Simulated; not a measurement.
# As2O6Ba6B2, PBE: a self-consistent calculation at fixed positions

Program: an electronic-structure code (development build), plane waves with its own PAW datasets. The cell is strained, with displaced atoms. It was generated, and needn't be a real material.

## Input

Lengths are in Å, energies in eV and positions fractional. Keys for the starting density, mixing and convergence are left out.

```yaml
crystal:
  lattice:
    - [5.580678, 0.051158, 0.060863]
    - [-2.746035, 4.751633, -0.141202]
    - [0.149801, -0.314816, 13.557695]
  atoms:
    - { symbol: As, position: [0.006386, 0.998945, 0.001559] }
    - { symbol: As, position: [0.007583, 0.003023, 0.499811] }
    - { symbol: O, position: [0.516915, 0.038302, 0.242704] }
    - { symbol: O, position: [0.464837, 0.531971, 0.752792] }
    - { symbol: O, position: [0.960117, 0.509881, 0.251507] }
    - { symbol: O, position: [0.479895, 0.927657, 0.745926] }
    - { symbol: O, position: [0.504273, 0.470212, 0.248937] }
    - { symbol: O, position: [0.060586, 0.533583, 0.749538] }
    - { symbol: Ba, position: [0.348398, 0.693697, 0.102928] }
    - { symbol: Ba, position: [0.675164, 0.327901, 0.595747] }
    - { symbol: Ba, position: [0.322318, 0.674329, 0.396705] }
    - { symbol: Ba, position: [0.630659, 0.303274, 0.895653] }
    - { symbol: B, position: [0.356653, 0.686745, 0.747526] }
    - { symbol: B, position: [0.669394, 0.30881, 0.247688] }
    - { symbol: Ba, position: [0.012685, 0.027545, 0.243394] }
    - { symbol: Ba, position: [0.972737, 0.006949, 0.753694] }
kpoints:
  mp_grid: { grid: [4, 4, 2], shift: [0.5, 0.5, 0.5] }
magnetization:
  spin_polarized: false
scf:
  occupations: { method: fermi_dirac }
  lower_state_search: "off"
hamiltonian:
  pseudopotentials: { kind: paw }
  xc: pbe
basis:
  ecutwfc: 420
```

## Result

- Free energy: -49144.4919 eV per cell, -3071.5307 eV per atom (its zero depends on the PAW datasets)
- Energy extrapolated to zero smearing: -49144.4917 eV per cell
- Valence electrons: 132
- k-points at the start of the run: 16
- Spin: not polarised

Electrons near each atom are the smooth valence density's integral over a sphere (radii in Å: As 1.40, O 0.95, Ba 1.40, B 1.15). The spheres may overlap, only waves up to 11 Å⁻¹ are summed, and the values aren't ionic charges.

| Atom | Electrons |
|---|---|
| As 1 | 14.04 |
| As 2 | 14.02 |
| O 3 | 5.95 |
| O 4 | 5.97 |
| O 5 | 5.79 |
| O 6 | 6.12 |
| O 7 | 5.72 |
| O 8 | 5.80 |
| Ba 9 | 7.40 |
| Ba 10 | 7.35 |
| Ba 11 | 7.38 |
| Ba 12 | 7.36 |
| B 13 | 6.89 |
| B 14 | 4.86 |
| Ba 15 | 7.44 |
| Ba 16 | 7.43 |

Long-wave Fourier components of the smooth valence density, as the integral over the cell of the density times exp(-iG·r), in electrons:

| h k l | d, Å | Re | Im |
|---|---|---|---|
| 0 0 1 | 13.544 | 0.51 | -0.42 |
| 0 0 2 | 6.772 | -18.2 | -1.04 |
| 1 0 0 | 4.857 | 11.5 | -2.87 |
| 1 -1 0 | 4.777 | 11.5 | 2.11 |
| 0 1 0 | 4.773 | 15.2 | 1.22 |
| 1 0 -1 | 4.578 | 2.66 | 0.47 |
| 0 1 -1 | 4.569 | -0.40 | 0.50 |
| 1 -1 1 | 4.566 | 0.72 | -0.13 |
| 1 0 1 | 4.566 | -5.77 | -1.20 |
| 0 0 3 | 4.515 | -2.54 | -0.47 |
| 1 -1 -1 | 4.446 | 1.78 | -0.42 |
| 0 1 1 | 4.437 | 3.60 | -0.05 |
| 0 1 -2 | 3.990 | 22.9 | -0.76 |
| 1 -1 2 | 3.984 | 23.1 | -3.73 |

This state isn't known to be the ground state.
